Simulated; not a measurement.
# HfCs2S6, PBE: a self-consistent calculation at fixed positions

Program: an electronic-structure code (development build), plane waves with its own PAW datasets. The cell is a known structure type with other elements put in, at an estimated volume. It was generated, and needn't be a real material.

## Input

Lengths are in Å, energies in eV and positions fractional. Keys for the starting density, mixing and convergence are left out.

```yaml
crystal:
  lattice:
    - [3.566387, 6.177161, 0.0]
    - [-3.566387, 6.177161, 0.0]
    - [0.0, 0.0, 5.5812]
  atoms:
    - { symbol: Hf, position: [0.0, 0.0, 0.0] }
    - { symbol: Cs, position: [0.3333, 0.3334, 0.692] }
    - { symbol: Cs, position: [0.6667, 0.6666, 0.308] }
    - { symbol: S, position: [0.16, 0.68, 0.198] }
    - { symbol: S, position: [0.16, 0.16, 0.198] }
    - { symbol: S, position: [0.68, 0.16, 0.198] }
    - { symbol: S, position: [0.84, 0.32, 0.802] }
    - { symbol: S, position: [0.32, 0.84, 0.802] }
    - { symbol: S, position: [0.84, 0.84, 0.802] }
kpoints:
  mp_grid: { grid: [3, 3, 3], shift: [0.0, 0.0, 0.0] }
magnetization:
  spin_polarized: false
scf:
  occupations: { method: gaussian, width: 0.0642 }
  lower_state_search: "off"
hamiltonian:
  pseudopotentials: { kind: paw }
  xc: pbe
basis:
  ecutwfc: 420
```

## Result

- Free energy: -32476.2371 eV per cell, -3608.4708 eV per atom (its zero depends on the PAW datasets)
- Energy extrapolated to zero smearing: -32476.2182 eV per cell
- Valence electrons: 80
- k-points at the start of the run: 10
- Spin: not polarised

Electrons near each atom are the smooth valence density's integral over a sphere (radii in Å: Hf 1.40, Cs 1.40, S 1.32). The spheres may overlap, only waves up to 11 Å⁻¹ are summed, and the values aren't ionic charges.

| Atom | Electrons |
|---|---|
| Hf 1 | 25.09 |
| Cs 2 | 6.70 |
| Cs 3 | 6.70 |
| S 4 | 5.24 |
| S 5 | 5.24 |
| S 6 | 5.24 |
| S 7 | 5.24 |
| S 8 | 5.24 |
| S 9 | 5.24 |

Long-wave Fourier components of the smooth valence density, as its integral over the cell times exp(-iG·r), in electrons:

| h k l | d, Å | Re | Im |
|---|---|---|---|
| 0 1 0 | 6.177 | 23.0 | 0.00 |
| 1 0 0 | 6.177 | 23.0 | 0.00 |
| 1 1 0 | 6.177 | 23.0 | 0.00 |
| 0 0 1 | 5.581 | 27.3 | 0.00 |
| 0 1 1 | 4.141 | 26.0 | 0.00 |
| 0 1 -1 | 4.141 | 21.9 | 0.00 |
| 1 0 1 | 4.141 | 26.0 | 0.00 |
| 1 0 -1 | 4.141 | 21.9 | 0.00 |
| 1 1 1 | 4.141 | 21.9 | 0.00 |
| 1 1 -1 | 4.141 | 26.0 | 0.00 |
| 1 -1 0 | 3.566 | 20.9 | 0.00 |
| 1 2 0 | 3.566 | 20.9 | 0.00 |
| 2 1 0 | 3.566 | 20.9 | 0.00 |
| 0 2 0 | 3.089 | 6.51 | 0.00 |

This state isn't known to be the ground state.
